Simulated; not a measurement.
# Mg2Pb2Li4, r2SCAN: a self-consistent calculation at fixed positions

Program: an electronic-structure code (development build), plane waves with its own PAW datasets. The cell is strained, with displaced atoms. It was generated, and needn't be a real material.

## Input

Lengths are in Å, energies in eV and positions fractional. Keys for the starting density, mixing and convergence are left out.

```yaml
crystal:
  lattice:
    - [-3.385472, -0.139669, 3.332424]
    - [3.449101, -0.016557, 3.396054]
    - [0.123113, 6.832833, -0.156226]
  atoms:
    - { symbol: Mg, position: [0.012866, 0.938024, 0.00073] }
    - { symbol: Mg, position: [0.486037, 0.485673, 0.490724] }
    - { symbol: Pb, position: [0.026582, 0.999569, 0.50418] }
    - { symbol: Pb, position: [0.484904, 0.524951, 0.007234] }
    - { symbol: Li, position: [0.02567, 0.519958, 0.248127] }
    - { symbol: Li, position: [0.505566, 0.012865, 0.750616] }
    - { symbol: Li, position: [0.01884, 0.499762, 0.751217] }
    - { symbol: Li, position: [0.514984, 0.991029, 0.247216] }
kpoints:
  mp_grid: { grid: [4, 4, 3], shift: [0.5, 0.0, 0.0] }
magnetization:
  spin_polarized: false
scf:
  occupations: { method: fermi_dirac }
  lower_state_search: "off"
hamiltonian:
  pseudopotentials: { kind: paw }
  xc: r2scan
basis:
  ecutwfc: 500
```

## Result

- Free energy: -28517.2254 eV per cell, -3564.6532 eV per atom (its zero depends on the PAW datasets)
- Energy extrapolated to zero smearing: -28517.1942 eV per cell
- Valence electrons: 60
- k-points at the start of the run: 24
- Spin: not polarised

Electrons near each atom are the smooth valence density's integral over a sphere (radii in Å: Mg 1.40, Pb 1.40, Li 1.40). The spheres may overlap, only waves up to 11 Å⁻¹ are summed, and the values aren't ionic charges.

| Atom | Electrons |
|---|---|
| Mg 1 | 8.83 |
| Mg 2 | 8.79 |
| Pb 3 | 12.14 |
| Pb 4 | 12.17 |
| Li 5 | 2.75 |
| Li 6 | 2.70 |
| Li 7 | 2.72 |
| Li 8 | 2.72 |

Long-wave Fourier components of the smooth valence density, as the integral over the cell of the density times exp(-iG·r), in electrons:

| h k l | d, Å | Re | Im |
|---|---|---|---|
| 0 0 1 | 6.824 | 0.12 | -0.81 |
| 0 1 0 | 4.840 | -0.45 | 4.41 |
| 1 0 0 | 4.744 | -0.14 | -4.57 |
| 1 0 -1 | 4.006 | -3.42 | -0.36 |
| 0 1 -1 | 3.962 | -4.62 | 4.12 |
| 0 1 1 | 3.934 | -3.32 | 6.28 |
| 1 0 1 | 3.793 | -2.94 | 1.80 |
| 1 -1 0 | 3.415 | 22.8 | -2.21 |
| 0 0 2 | 3.412 | 23.9 | -0.49 |
| 1 1 0 | 3.361 | 23.2 | 2.79 |
| 1 -1 -1 | 3.100 | -1.31 | 0.59 |
| 1 1 -1 | 3.072 | -0.46 | 2.35 |
| 1 -1 1 | 3.010 | -0.66 | -0.65 |
| 1 1 1 | 2.961 | 0.06 | 1.02 |

This state isn't known to be the ground state.
